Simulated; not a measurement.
# Pd4Pr2, PBE: a self-consistent calculation at fixed positions

Program: an electronic-structure code (development build), plane waves with its own PAW datasets. The cell is strained, with displaced atoms. It was generated, and needn't be a real material.

## Input

Lengths are in Å, energies in eV and positions fractional. Keys for the starting density, mixing and convergence are left out.

```yaml
crystal:
  lattice:
    - [-1.833902, 6.249482, 4.949794]
    - [3.855699, -0.036405, 0.12433]
    - [1.761092, 1.939246, -4.799594]
  atoms:
    - { symbol: Pd, position: [0.382347, 0.254726, 0.857617] }
    - { symbol: Pd, position: [0.875937, 0.197101, 0.374107] }
    - { symbol: Pd, position: [0.119885, 0.753536, 0.622079] }
    - { symbol: Pd, position: [0.623052, 0.767506, 0.123057] }
    - { symbol: Pr, position: [0.989138, 0.994152, 0.008297] }
    - { symbol: Pr, position: [0.516443, 0.017408, 0.509193] }
kpoints:
  mp_grid: { grid: [3, 5, 4], shift: [0.5, 0.5, 0.0] }
magnetization:
  spin_polarized: false
scf:
  occupations: { method: fermi_dirac }
  lower_state_search: "off"
hamiltonian:
  pseudopotentials: { kind: paw }
  xc: pbe
basis:
  ecutwfc: 420
```

## Result

- Free energy: -41761.5047 eV per cell, -6960.2508 eV per atom (its zero depends on the PAW datasets)
- Energy extrapolated to zero smearing: -41760.9550 eV per cell
- Valence electrons: 98
- k-points at the start of the run: 31
- Spin: not polarised

Electrons near each atom are the smooth valence density's integral over a sphere (radii in Å: Pd 1.40, Pr 1.40). The spheres may overlap, only waves up to 11 Å⁻¹ are summed, and the values aren't ionic charges.

| Atom | Electrons |
|---|---|
| Pd 1 | 17.17 |
| Pd 2 | 17.24 |
| Pd 3 | 17.17 |
| Pd 4 | 17.22 |
| Pr 5 | 10.37 |
| Pr 6 | 10.37 |

Long-wave Fourier components of the smooth valence density, as its integral over the cell times exp(-iG·r), in electrons:

| h k l | d, Å | Re | Im |
|---|---|---|---|
| 1 0 0 | 7.652 | -0.21 | 2.64 |
| 0 0 1 | 5.008 | -1.26 | 1.06 |
| 1 0 -1 | 4.889 | -42.7 | 3.02 |
| 2 0 0 | 3.826 | 17.3 | -0.54 |
| 1 0 1 | 3.725 | 14.2 | -1.03 |
| 0 1 0 | 3.662 | 19.8 | 0.16 |
| 2 0 -1 | 3.582 | 1.17 | 0.10 |
| 1 -1 -1 | 3.507 | 5.51 | 1.78 |
| 1 -1 0 | 3.481 | 2.74 | 3.11 |
| 0 1 1 | 3.363 | -0.89 | -2.64 |
| 1 1 0 | 3.150 | 2.19 | 6.72 |
| 2 -1 -1 | 3.039 | -1.37 | -0.31 |
| 2 -1 0 | 2.832 | -33.0 | 2.01 |
| 1 1 1 | 2.776 | -32.8 | -4.40 |

This state isn't known to be the ground state.
